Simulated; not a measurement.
# ThTe, a composed functional: a self-consistent calculation at fixed positions

Program: an electronic-structure code (development build), plane waves with its own PAW datasets. The cell is a known structure type with other elements put in, at an estimated volume. It was generated, and needn't be a real material.

## Input

Lengths are in Å, energies in eV and positions fractional. Keys for the starting density, mixing and convergence are left out.

```yaml
crystal:
  lattice:
    - [0.0, 3.169208, 3.169208]
    - [3.169208, 0.0, 3.169208]
    - [3.169208, 3.169208, 0.0]
  atoms:
    - { symbol: Th, position: [0.0, 0.0, 0.0] }
    - { symbol: Te, position: [0.5, 0.5, 0.5] }
kpoints:
  mp_grid: { grid: [3, 3, 3], shift: [0, 0, 0] }
magnetization:
  spin_polarized: false
scf:
  occupations: { method: methfessel_paxton, width: 0.1086 }
hamiltonian:
  pseudopotentials: { kind: paw }
  xc:
    exchange: pbe
    correlation: pbe
    exx: { coeff: 0.25, omega: 0.139 }
basis:
  ecutwfc: 420
```

## Result

The hybrid ran on the mesh above. Its free energy and density were then corrected to a 5×5×5 mesh, by adding the change that a PBE run showed between the two meshes.

- Free energy: -20222.5545 eV per cell, -10111.2773 eV per atom (its zero depends on the PAW datasets)
- Valence electrons: 28
- k-points at the start of the run: 4
- Spin: not polarised

Electrons near each atom are the smooth valence density's integral over a sphere (radii in Å: Th 1.40, Te 1.40). The spheres may overlap, only waves up to 11 Å⁻¹ are summed, and the values aren't ionic charges.

| Atom | Electrons |
|---|---|
| Th 1 | 8.47 |
| Te 2 | 14.32 |

Long-wave Fourier components of the smooth valence density, as the integral over the cell of the density times exp(-iG·r), in electrons:

| h k l | d, Å | Re | Im |
|---|---|---|---|
| 0 0 1 | 3.659 | -5.67 | 0.00 |
| 0 1 0 | 3.659 | -5.67 | 0.00 |
| 1 0 0 | 3.659 | -5.67 | 0.00 |
| 1 1 1 | 3.659 | -5.67 | 0.00 |
| 0 1 1 | 3.169 | 13.9 | 0.00 |
| 1 0 1 | 3.169 | 13.9 | 0.00 |
| 1 1 0 | 3.169 | 13.9 | 0.00 |
| 1 -1 0 | 2.241 | 8.63 | 0.00 |
| 0 1 -1 | 2.241 | 8.63 | 0.00 |
| 1 0 -1 | 2.241 | 8.63 | 0.00 |
| 1 2 1 | 2.241 | 8.63 | 0.00 |
| 2 1 1 | 2.241 | 8.63 | 0.00 |
| 1 1 2 | 2.241 | 8.63 | 0.00 |
| 0 2 1 | 1.911 | -4.76 | 0.00 |

This state isn't known to be the ground state.
